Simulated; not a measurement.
# PbSiSe3, a composed functional: a self-consistent calculation at fixed positions

Program: an electronic-structure code (development build), plane waves with its own PAW datasets. The cell is a known structure type with other elements put in, then strained and with its atoms displaced. It was generated, and needn't be a real material.

## Input

Lengths are in Å, energies in eV and positions fractional. Keys for the starting density, mixing and convergence are left out.

```yaml
crystal:
  lattice:
    - [3.508391, 6.032699, 0.035318]
    - [-3.461041, 6.005362, -0.020845]
    - [0.056633, 0.008426, 7.122823]
  atoms:
    - { symbol: Pb, position: [0.3139, 0.337614, 0.536927] }
    - { symbol: Si, position: [0.966205, 0.040377, 0.342251] }
    - { symbol: Se, position: [0.033936, 0.64237, 0.20051] }
    - { symbol: Se, position: [0.39867, 0.999866, 0.199086] }
    - { symbol: Se, position: [0.667872, 0.334823, 0.229683] }
kpoints:
  mp_grid: { grid: [2, 2, 2], shift: [0, 0, 0] }
magnetization:
  spin_polarized: false
scf:
  occupations: { method: fermi_dirac }
hamiltonian:
  pseudopotentials: { kind: paw }
  xc:
    exchange: pbe
    correlation: pbe
    exx: { coeff: 0.301, omega: 0.184 }
basis:
  ecutwfc: 420
```

## Result

The hybrid ran on the mesh above. Its free energy and density were then corrected to a 3×3×3 mesh, by adding the change that a PBE run showed between the two meshes.

- Free energy: -28956.1527 eV per cell, -5791.2305 eV per atom (its zero depends on the PAW datasets)
- Valence electrons: 66
- k-points at the start of the run: 8
- Spin: not polarised

Electrons near each atom are the smooth valence density's integral over a sphere (radii in Å: Pb 1.40, Si 1.40, Se 1.40). The spheres may overlap, only waves up to 11 Å⁻¹ are summed, and the values aren't ionic charges.

| Atom | Electrons |
|---|---|
| Pb 1 | 11.71 |
| Si 2 | 2.89 |
| Se 3 | 14.68 |
| Se 4 | 14.62 |
| Se 5 | 14.91 |

Long-wave Fourier components of the smooth valence density, as its integral over the cell times exp(-iG·r), in electrons:

| h k l | d, Å | Re | Im |
|---|---|---|---|
| 0 0 1 | 7.122 | -2.24 | -43.0 |
| 1 0 0 | 6.051 | -6.42 | -9.08 |
| 1 1 0 | 6.019 | -7.57 | 13.2 |
| 0 1 0 | 6.011 | -5.23 | -11.5 |
| 1 0 1 | 4.646 | 6.42 | 8.60 |
| 0 1 -1 | 4.622 | 4.84 | 11.3 |
| 1 1 1 | 4.602 | 2.77 | -7.34 |
| 1 1 -1 | 4.592 | -0.51 | -6.42 |
| 1 0 -1 | 4.578 | -1.20 | 5.28 |
| 0 1 1 | 4.565 | 4.89 | 9.48 |
| 0 0 2 | 3.561 | -23.8 | -19.3 |
| 2 1 0 | 3.489 | 4.67 | 35.3 |
| 1 -1 0 | 3.484 | -15.0 | -23.0 |
| 1 2 0 | 3.466 | -10.8 | -27.6 |

This state isn't known to be the ground state.
